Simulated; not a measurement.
# CuSe, a composed functional: a self-consistent calculation at fixed positions

Program: an electronic-structure code (development build), plane waves with its own PAW datasets. The system is an isolated atom, molecule or cluster in a periodic box.

## Input

Lengths are in Å, energies in eV and positions fractional. Keys for the starting density, mixing and convergence are left out.

```yaml
crystal:
  lattice:
    - [13.26087, 0.0, 0.0]
    - [0.0, 13.772493, 0.0]
    - [0.0, 0.0, 11.04773]
  atoms:
    - { symbol: Cu, position: [0.661726, 0.790478, 0.637156] }
    - { symbol: Se, position: [0.789266, 0.655499, 0.584757] }
kpoints:
  mp_grid: { grid: [1, 1, 1], shift: [0.0, 0.0, 0.0] }
magnetization:
  spin_polarized: false
scf:
  occupations: { method: fermi_dirac, width: 0.0698 }
  lower_state_search: "off"
hamiltonian:
  pseudopotentials: { kind: paw }
  xc: { exchange: { rpbe: 0.4, rpw86: 0.6 }, correlation: pbe }
basis:
  ecutwfc: 420
```

## Result

- Free energy: -12132.4888 eV per cell, -6066.2444 eV per atom (its zero depends on the PAW datasets)
- Energy extrapolated to zero smearing: -12132.4103 eV per cell
- Valence electrons: 35
- k-points at the start of the run: 1
- Spin: not polarised

Electrons near each atom are the smooth valence density's integral over a sphere (radii in Å: Cu 1.40, Se 1.40). The spheres may overlap, only waves up to 11 Å⁻¹ are summed, and the values aren't ionic charges.

| Atom | Electrons |
|---|---|
| Cu 1 | 17.93 |
| Se 2 | 14.61 |

Long-wave Fourier components of the smooth valence density, as its integral over the cell times exp(-iG·r), in electrons:

| h k l | d, Å | Re | Im |
|---|---|---|---|
| 0 1 0 | 13.773 | -4.25 | 31.1 |
| 1 0 0 | 13.261 | -5.84 | 31.1 |
| 0 0 1 | 11.048 | -25.4 | 21.9 |
| 1 1 0 | 9.553 | -31.9 | -10.6 |
| 1 -1 0 | 9.553 | 23.0 | 1.62 |
| 0 1 1 | 8.618 | -15.3 | -23.3 |
| 0 1 -1 | 8.618 | 24.1 | -21.4 |
| 1 0 1 | 8.488 | -16.2 | -28.0 |
| 1 0 -1 | 8.488 | 22.2 | -17.5 |
| 1 1 1 | 7.226 | 29.7 | -12.2 |
| 1 1 -1 | 7.226 | 16.6 | 27.8 |
| 1 -1 1 | 7.226 | -20.8 | 15.6 |
| 1 -1 -1 | 7.226 | -12.6 | -13.3 |
| 0 2 0 | 6.886 | -21.1 | -5.15 |

This state isn't known to be the ground state.
